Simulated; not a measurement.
# Ni4As4Se4, r2SCAN: a self-consistent calculation at fixed positions

Program: an electronic-structure code (development build), plane waves with its own PAW datasets. The cell is a slab in vacuum. It was generated, and needn't be a real material.

## Input

Lengths are in Å, energies in eV and positions fractional. Keys for the starting density, mixing and convergence are left out.

```yaml
crystal:
  lattice:
    - [5.773486, 0.0, 0.0]
    - [0.403016, -12.858457, 0.0]
    - [0.0, 0.0, 11.989002]
  atoms:
    - { symbol: Ni, position: [0.023743, 0.303785, 0.139083] }
    - { symbol: Ni, position: [0.469293, 0.802428, 0.17709] }
    - { symbol: Ni, position: [0.543947, 0.113325, 0.045607] }
    - { symbol: Ni, position: [0.007312, 0.594272, 0.078409] }
    - { symbol: As, position: [0.599242, 0.670668, 0.031064] }
    - { symbol: As, position: [0.935462, 0.469119, 0.2041] }
    - { symbol: As, position: [0.130774, 0.726406, 0.207747] }
    - { symbol: As, position: [0.408925, 0.912213, 0.011091] }
    - { symbol: Se, position: [0.391313, 0.530324, 0.079976] }
    - { symbol: Se, position: [0.090661, 0.115673, 0.145679] }
    - { symbol: Se, position: [0.902548, 0.885461, 0.127421] }
    - { symbol: Se, position: [0.65799, 0.262938, 0.104422] }
kpoints:
  mp_grid: { grid: [3, 2, 1], shift: [0.0, 0.5, 0.0] }
magnetization:
  spin_polarized: false
scf:
  occupations: { method: fermi_dirac }
  lower_state_search: "off"
hamiltonian:
  pseudopotentials: { kind: paw }
  xc: r2scan
basis:
  ecutwfc: 500
```

## Result

- Free energy: -64743.4421 eV per cell, -5395.2868 eV per atom (its zero depends on the PAW datasets)
- Energy extrapolated to zero smearing: -64743.2340 eV per cell
- Valence electrons: 196
- k-points at the start of the run: 3
- Spin: not polarised

Electrons near each atom are the smooth valence density's integral over a sphere (radii in Å: Ni 1.38, As 1.40, Se 1.40). The spheres may overlap, only waves up to 11 Å⁻¹ are summed, and the values aren't ionic charges.

| Atom | Electrons |
|---|---|
| Ni 1 | 17.52 |
| Ni 2 | 17.44 |
| Ni 3 | 17.24 |
| Ni 4 | 17.63 |
| As 5 | 13.95 |
| As 6 | 13.87 |
| As 7 | 13.93 |
| As 8 | 13.61 |
| Se 9 | 15.06 |
| Se 10 | 14.72 |
| Se 11 | 14.74 |
| Se 12 | 15.07 |

Long-wave Fourier components of the smooth valence density, as its integral over the cell times exp(-iG·r), in electrons:

| h k l | d, Å | Re | Im |
|---|---|---|---|
| 0 1 0 | 12.858 | -5.61 | 17.6 |
| 0 0 1 | 11.989 | 134 | -115 |
| 0 1 1 | 8.769 | 9.05 | 17.3 |
| 0 1 -1 | 8.769 | -8.22 | -0.68 |
| 0 2 0 | 6.429 | -16.5 | -12.6 |
| 0 0 2 | 5.995 | 20.1 | -127 |
| 1 0 0 | 5.771 | 4.95 | -2.28 |
| 0 2 1 | 5.666 | -2.02 | 0.59 |
| 0 2 -1 | 5.666 | -6.96 | -37.0 |
| 0 1 2 | 5.433 | 5.95 | 4.23 |
| 0 1 -2 | 5.433 | 9.02 | -8.82 |
| 1 1 0 | 5.327 | -9.87 | -15.5 |
| 1 -1 0 | 5.204 | -38.6 | 12.7 |
| 1 0 1 | 5.200 | -17.4 | -23.3 |

This state isn't known to be the ground state.
